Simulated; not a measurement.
# In3Y3Pt3, PBEsol: a self-consistent calculation at fixed positions

Program: an electronic-structure code (development build), plane waves with its own PAW datasets. The cell is a known structure type with other elements put in, then strained and with its atoms displaced. It was generated, and needn't be a real material.

## Input

Lengths are in Å, energies in eV and positions fractional. Keys for the starting density, mixing and convergence are left out.

```yaml
crystal:
  lattice:
    - [3.718872, 6.452374, 0.035994]
    - [-3.805908, 6.502624, 0.018278]
    - [0.008998, 0.015915, 3.823673]
  atoms:
    - { symbol: In, position: [0.248117, 0.744231, 0.038371] }
    - { symbol: In, position: [0.760775, 0.992808, 0.022204] }
    - { symbol: In, position: [0.988201, 0.26022, 0.999213] }
    - { symbol: "Y", position: [0.60046, 0.407738, 0.47994] }
    - { symbol: "Y", position: [0.433984, 0.986413, 0.515655] }
    - { symbol: "Y", position: [0.007856, 0.590531, 0.524385] }
    - { symbol: Pt, position: [0.345557, 0.344512, 0.998178] }
    - { symbol: Pt, position: [0.685649, 0.669692, 0.977581] }
    - { symbol: Pt, position: [0.992483, 0.00507, 0.497465] }
kpoints:
  mp_grid: { grid: [3, 3, 5], shift: [0.0, 0.5, 0.5] }
magnetization:
  spin_polarized: false
scf:
  occupations: { method: gaussian, width: 0.109 }
  lower_state_search: "off"
hamiltonian:
  pseudopotentials: { kind: paw }
  xc: pbesol
basis:
  ecutwfc: 420
```

## Result

- Free energy: -65121.5752 eV per cell, -7235.7306 eV per atom (its zero depends on the PAW datasets)
- Energy extrapolated to zero smearing: -65121.5579 eV per cell
- Valence electrons: 126
- k-points at the start of the run: 23
- Spin: not polarised

Electrons near each atom are the smooth valence density's integral over a sphere (radii in Å: In 1.40, Y 1.40, Pt 1.40). The spheres may overlap, only waves up to 11 Å⁻¹ are summed, and the values aren't ionic charges.

| Atom | Electrons |
|---|---|
| In 1 | 11.70 |
| In 2 | 11.79 |
| In 3 | 11.68 |
| Y 4 | 8.96 |
| Y 5 | 8.90 |
| Y 6 | 8.98 |
| Pt 7 | 17.05 |
| Pt 8 | 17.12 |
| Pt 9 | 17.24 |

Long-wave Fourier components of the smooth valence density, as the integral over the cell of the density times exp(-iG·r), in electrons:

| h k l | d, Å | Re | Im |
|---|---|---|---|
| 0 1 0 | 6.545 | 3.26 | 1.46 |
| 1 1 0 | 6.477 | 5.67 | 3.52 |
| 1 0 0 | 6.469 | 6.28 | 4.34 |
| 0 0 1 | 3.824 | 20.0 | -0.75 |
| 1 2 0 | 3.767 | 19.8 | 0.28 |
| 1 -1 0 | 3.762 | 20.0 | 6.15 |
| 2 1 0 | 3.724 | 24.1 | -9.03 |
| 1 1 1 | 3.305 | -9.04 | -3.61 |
| 1 0 1 | 3.304 | -11.7 | 0.36 |
| 0 1 1 | 3.301 | -13.2 | -1.19 |
| 0 1 -1 | 3.301 | -12.7 | 2.28 |
| 1 1 -1 | 3.281 | -13.4 | 6.81 |
| 1 0 -1 | 3.280 | -8.57 | 0.43 |
| 0 2 0 | 3.272 | 3.37 | 2.43 |

This state isn't known to be the ground state.
